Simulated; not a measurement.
# Sb2Pd2Se, PBE: a self-consistent calculation at fixed positions

Program: an electronic-structure code (development build), plane waves with its own PAW datasets. The cell is a known structure type with other elements put in, at an estimated volume. It was generated, and needn't be a real material.

## Input

Lengths are in Å, energies in eV and positions fractional. Keys for the starting density, mixing and convergence are left out.

```yaml
crystal:
  lattice:
    - [1.9190266, 3.32384701, 0.0]
    - [-1.9190266, 3.32384701, 0.0]
    - [0.0, -2.21589835, 9.14515984]
  atoms:
    - { symbol: Sb, position: [0.3942, 0.3942, 0.1826] }
    - { symbol: Sb, position: [0.6058, 0.6058, 0.8174] }
    - { symbol: Pd, position: [0.7854, 0.7854, 0.3562] }
    - { symbol: Pd, position: [0.2146, 0.2146, 0.6438] }
    - { symbol: Se, position: [0.0, 0.0, 0.0] }
kpoints:
  mp_grid: { grid: [6, 6, 2], shift: [0.5, 0.5, 0.0] }
magnetization:
  spin_polarized: false
scf:
  occupations: { method: fermi_dirac, width: 0.0118 }
  lower_state_search: "off"
hamiltonian:
  pseudopotentials: { kind: paw }
  xc: pbe
basis:
  ecutwfc: 420
```

## Result

- Free energy: -32383.2009 eV per cell, -6476.6402 eV per atom (its zero depends on the PAW datasets)
- Energy extrapolated to zero smearing: -32383.2006 eV per cell
- Valence electrons: 82
- k-points at the start of the run: 24
- Spin: not polarised

Electrons near each atom are the smooth valence density's integral over a sphere (radii in Å: Sb 1.40, Pd 1.40, Se 1.40). The spheres may overlap, only waves up to 11 Å⁻¹ are summed, and the values aren't ionic charges.

| Atom | Electrons |
|---|---|
| Sb 1 | 13.09 |
| Sb 2 | 13.09 |
| Pd 3 | 17.14 |
| Pd 4 | 17.14 |
| Se 5 | 15.14 |

Long-wave Fourier components of the smooth valence density, as its integral over the cell times exp(-iG·r), in electrons:

| h k l | d, Å | Re | Im |
|---|---|---|---|
| 0 0 1 | 9.145 | 5.49 | 0.00 |
| 0 0 2 | 4.573 | -9.06 | 0.00 |
| 0 1 0 | 3.300 | 2.02 | 0.00 |
| 1 1 -1 | 3.300 | 2.00 | 0.00 |
| 1 0 0 | 3.300 | 2.02 | 0.00 |
| 0 1 -1 | 3.230 | -6.40 | 0.00 |
| 1 1 0 | 3.230 | -6.42 | 0.00 |
| 1 0 -1 | 3.230 | -6.40 | 0.00 |
| 0 0 3 | 3.048 | 15.5 | 0.00 |
| 0 1 1 | 2.991 | 9.97 | 0.00 |
| 1 1 -2 | 2.991 | 9.98 | 0.00 |
| 1 0 1 | 2.991 | 9.97 | 0.00 |
| 0 1 -2 | 2.843 | 46.9 | 0.00 |
| 1 1 1 | 2.843 | 47.0 | 0.00 |

This state isn't known to be the ground state.
